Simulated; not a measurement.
# Sb2Rh2Mn2, PBE with spin-orbit coupling: a self-consistent calculation at fixed positions

Program: an electronic-structure code (development build), plane waves with its own PAW datasets. The cell is strained, with displaced atoms. It was generated, and needn't be a real material.

## Input

Lengths are in Å, energies in eV and positions fractional. Keys for the starting density, mixing and convergence are left out.

```yaml
crystal:
  lattice:
    - [-2.987497, -0.093541, 3.083534]
    - [2.998048, 0.015296, 3.094085]
    - [0.108837, 6.289299, -0.078246]
  atoms:
    - { symbol: Sb, position: [0.985612, 0.006296, 0.025371] }
    - { symbol: Sb, position: [0.477906, 0.504361, 0.525962] }
    - { symbol: Rh, position: [0.979945, 0.492421, 0.250578] }
    - { symbol: Rh, position: [0.483754, 0.024065, 0.749967] }
    - { symbol: Mn, position: [0.012657, 0.025602, 0.489741] }
    - { symbol: Mn, position: [0.520327, 0.509583, 0.002132] }
kpoints:
  mp_grid: { grid: [4, 4, 3], shift: [0.5, 0.5, 0.5] }
magnetization:
  noncollinear: true
  spin_orbit: true
scf:
  occupations: { method: fermi_dirac }
hamiltonian:
  pseudopotentials: { kind: paw_fr }
  xc: pbe
basis:
  ecutwfc: 420
```

## Result

- Free energy: -33579.3004 eV per cell, -5596.5501 eV per atom (its zero depends on the PAW datasets)
- Energy extrapolated to zero smearing: -33579.0382 eV per cell
- Valence electrons: 94
- k-points at the start of the run: 24
- Spin: spinor wavefunctions, with every site's spin moment under 0.01 μB

Electrons near each atom are the smooth valence density's integral over a sphere (radii in Å: Sb 1.40, Rh 1.40, Mn 1.40). The spheres may overlap, only waves up to 11 Å⁻¹ are summed, and the values aren't ionic charges.

| Atom | Electrons |
|---|---|
| Sb 1 | 13.22 |
| Sb 2 | 13.23 |
| Rh 3 | 16.48 |
| Rh 4 | 16.43 |
| Mn 5 | 14.31 |
| Mn 6 | 14.30 |

Long-wave Fourier components of the smooth valence density, as its integral over the cell times exp(-iG·r), in electrons:

| h k l | d, Å | Re | Im |
|---|---|---|---|
| 0 0 1 | 6.285 | -0.02 | -1.00 |
| 0 1 0 | 4.306 | -0.27 | -4.06 |
| 1 0 0 | 4.288 | 0.08 | 0.37 |
| 1 0 -1 | 3.615 | -6.04 | 32.9 |
| 0 1 1 | 3.566 | -1.71 | 22.2 |
| 0 1 -1 | 3.539 | -3.80 | -18.4 |
| 1 0 1 | 3.474 | 0.03 | -22.9 |
| 0 0 2 | 3.142 | 16.4 | -4.65 |
| 1 1 0 | 3.088 | 16.9 | -4.43 |
| 1 -1 0 | 2.991 | 17.1 | -0.81 |
| 1 1 -1 | 2.800 | 2.73 | 0.91 |
| 1 1 1 | 2.744 | -2.25 | -0.84 |
| 1 -1 -1 | 2.739 | -1.59 | -1.30 |
| 1 -1 1 | 2.664 | 1.77 | -2.17 |

A later search on this cell and these settings reached a state 465 meV per atom lower, so the state above isn't the ground state.
